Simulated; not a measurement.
# Cl2Ag5S4P, PBE: a self-consistent calculation at fixed positions

Program: an electronic-structure code (development build), plane waves with its own PAW datasets. The cell is a slab in vacuum. It was generated, and needn't be a real material.

## Input

Lengths are in Å, energies in eV and positions fractional. Keys for the starting density, mixing and convergence are left out.

```yaml
crystal:
  lattice:
    - [6.253579, 0.0, 0.0]
    - [2.913561, -5.451993, 0.0]
    - [0.0, 0.0, 24.14169837]
  atoms:
    - { symbol: Cl, position: [0.65281, 0.265627, 0.61260775] }
    - { symbol: Cl, position: [0.330742, 0.927021, 0.61208658] }
    - { symbol: Ag, position: [0.379349, 0.679818, 0.39050819] }
    - { symbol: Ag, position: [0.615335, 0.048747, 0.5280117] }
    - { symbol: Ag, position: [0.374272, 0.665478, 0.52762622] }
    - { symbol: Ag, position: [0.622697, 0.067318, 0.38923023] }
    - { symbol: S, position: [0.292847, 0.107355, 0.45818922] }
    - { symbol: S, position: [0.705006, 0.400961, 0.45755025] }
    - { symbol: Ag, position: [0.99323, 0.379236, 0.61243691] }
    - { symbol: S, position: [0.001899, 0.649501, 0.38739225] }
    - { symbol: S, position: [0.000314, 0.639609, 0.53061449] }
    - { symbol: P, position: [0.999302, 0.44638, 0.4584606] }
kpoints:
  mp_grid: { grid: [3, 4, 1], shift: [0.0, 0.0, 0.0] }
magnetization:
  spin_polarized: false
scf:
  occupations: { method: fermi_dirac }
hamiltonian:
  pseudopotentials: { kind: paw }
  xc: pbe
basis:
  ecutwfc: 420
efield:
  axis: 3
  dipole_correction: true
```

## Result

- Free energy: -44477.0909 eV per cell, -3706.4242 eV per atom (its zero depends on the PAW datasets)
- Energy extrapolated to zero smearing: -44477.0784 eV per cell
- Valence electrons: 138
- k-points at the start of the run: 7
- Spin: not polarised

Electrons near each atom are the smooth valence density's integral over a sphere (radii in Å: Cl 1.28, Ag 1.40, S 1.32, P 1.39). The spheres may overlap, only waves up to 11 Å⁻¹ are summed, and the values aren't ionic charges.

| Atom | Electrons |
|---|---|
| Cl 1 | 6.19 |
| Cl 2 | 6.17 |
| Ag 3 | 17.94 |
| Ag 4 | 17.98 |
| Ag 5 | 18.00 |
| Ag 6 | 17.90 |
| S 7 | 5.48 |
| S 8 | 5.53 |
| Ag 9 | 17.88 |
| S 10 | 5.40 |
| S 11 | 5.46 |
| P 12 | 5.49 |

Long-wave Fourier components of the smooth valence density, as its integral over the cell times exp(-iG·r), in electrons:

| h k l | d, Å | Re | Im |
|---|---|---|---|
| 0 0 1 | 24.142 | -118 | -3.25 |
| 0 0 2 | 12.071 | 66.6 | 3.58 |
| 0 0 3 | 8.047 | -9.79 | 0.53 |
| 0 0 4 | 6.035 | -27.6 | -8.52 |
| 1 0 0 | 5.515 | -27.2 | -0.33 |
| 0 1 0 | 5.452 | -1.12 | 3.48 |
| 1 0 1 | 5.377 | 25.0 | 15.7 |
| 1 0 -1 | 5.377 | 25.0 | -14.7 |
| 1 1 0 | 5.332 | 1.07 | 5.28 |
| 0 1 1 | 5.318 | 13.4 | -10.6 |
| 0 1 -1 | 5.318 | -12.4 | 2.15 |
| 1 1 1 | 5.207 | 12.3 | -12.4 |
| 1 1 -1 | 5.207 | -15.0 | 1.09 |
| 1 0 2 | 5.016 | -19.2 | -22.6 |

This state isn't known to be the ground state.
